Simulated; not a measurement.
# TlHgN3Sb6, PBEsol: a self-consistent calculation at fixed positions

Program: an electronic-structure code (development build), plane waves with its own PAW datasets. The cell is a known structure type with other elements put in, then strained and with its atoms displaced. It was generated, and needn't be a real material.

## Input

Lengths are in Å, energies in eV and positions fractional. Keys for the starting density, mixing and convergence are left out.

```yaml
crystal:
  lattice:
    - [6.873554, -0.067295, -0.023825]
    - [-0.067295, 6.922978, 0.093658]
    - [-0.023825, 0.093658, 6.822127]
  atoms:
    - { symbol: Tl, position: [0.988955, 0.987513, 0.004034] }
    - { symbol: Hg, position: [0.496725, 0.491452, 0.506695] }
    - { symbol: "N", position: [0.000746, 0.488723, 0.506089] }
    - { symbol: "N", position: [0.497691, 0.006048, 0.502046] }
    - { symbol: "N", position: [0.530615, 0.515632, 0.005968] }
    - { symbol: Sb, position: [0.008046, 0.253206, 0.514254] }
    - { symbol: Sb, position: [0.015466, 0.744855, 0.504074] }
    - { symbol: Sb, position: [0.498111, 0.006321, 0.248863] }
    - { symbol: Sb, position: [0.51171, 0.994778, 0.764298] }
    - { symbol: Sb, position: [0.249909, 0.495652, 0.999681] }
    - { symbol: Sb, position: [0.764697, 0.495915, 0.005216] }
kpoints:
  mp_grid: { grid: [3, 3, 3], shift: [0.5, 0.5, 0.5] }
magnetization:
  spin_polarized: false
scf:
  occupations: { method: cold, width: 0.0157 }
  lower_state_search: "off"
hamiltonian:
  pseudopotentials: { kind: paw }
  xc: pbesol
basis:
  ecutwfc: 420
```

## Result

- Free energy: -64533.2922 eV per cell, -5866.6629 eV per atom (its zero depends on the PAW datasets)
- Energy extrapolated to zero smearing: -64533.2924 eV per cell
- Valence electrons: 138
- k-points at the start of the run: 14
- Spin: not polarised

Electrons near each atom are the smooth valence density's integral over a sphere (radii in Å: Tl 1.40, Hg 1.40, N 1.02, Sb 1.40). The spheres may overlap, only waves up to 11 Å⁻¹ are summed, and the values aren't ionic charges.

| Atom | Electrons |
|---|---|
| Tl 1 | 11.14 |
| Hg 2 | 18.48 |
| N 3 | 5.43 |
| N 4 | 5.24 |
| N 5 | 5.29 |
| Sb 6 | 13.86 |
| Sb 7 | 13.44 |
| Sb 8 | 13.56 |
| Sb 9 | 13.40 |
| Sb 10 | 13.13 |
| Sb 11 | 13.91 |

Long-wave Fourier components of the smooth valence density, as its integral over the cell times exp(-iG·r), in electrons:

| h k l | d, Å | Re | Im |
|---|---|---|---|
| 0 1 0 | 6.920 | -12.2 | -0.90 |
| 1 0 0 | 6.872 | -10.3 | -0.05 |
| 0 0 1 | 6.820 | -10.2 | 1.62 |
| 0 1 1 | 4.925 | 0.12 | 1.31 |
| 1 -1 0 | 4.924 | -3.74 | -0.10 |
| 1 0 -1 | 4.857 | -1.02 | 2.93 |
| 1 1 0 | 4.830 | -3.06 | 2.16 |
| 1 0 1 | 4.825 | -1.93 | 4.35 |
| 0 1 -1 | 4.793 | 0.15 | 2.47 |
| 1 -1 -1 | 4.039 | 7.50 | -0.08 |
| 1 1 1 | 3.968 | 3.55 | -0.70 |
| 1 -1 1 | 3.948 | 1.94 | 0.28 |
| 1 1 -1 | 3.915 | 3.28 | -0.88 |
| 0 2 0 | 3.460 | 52.5 | 2.90 |

This state isn't known to be the ground state.
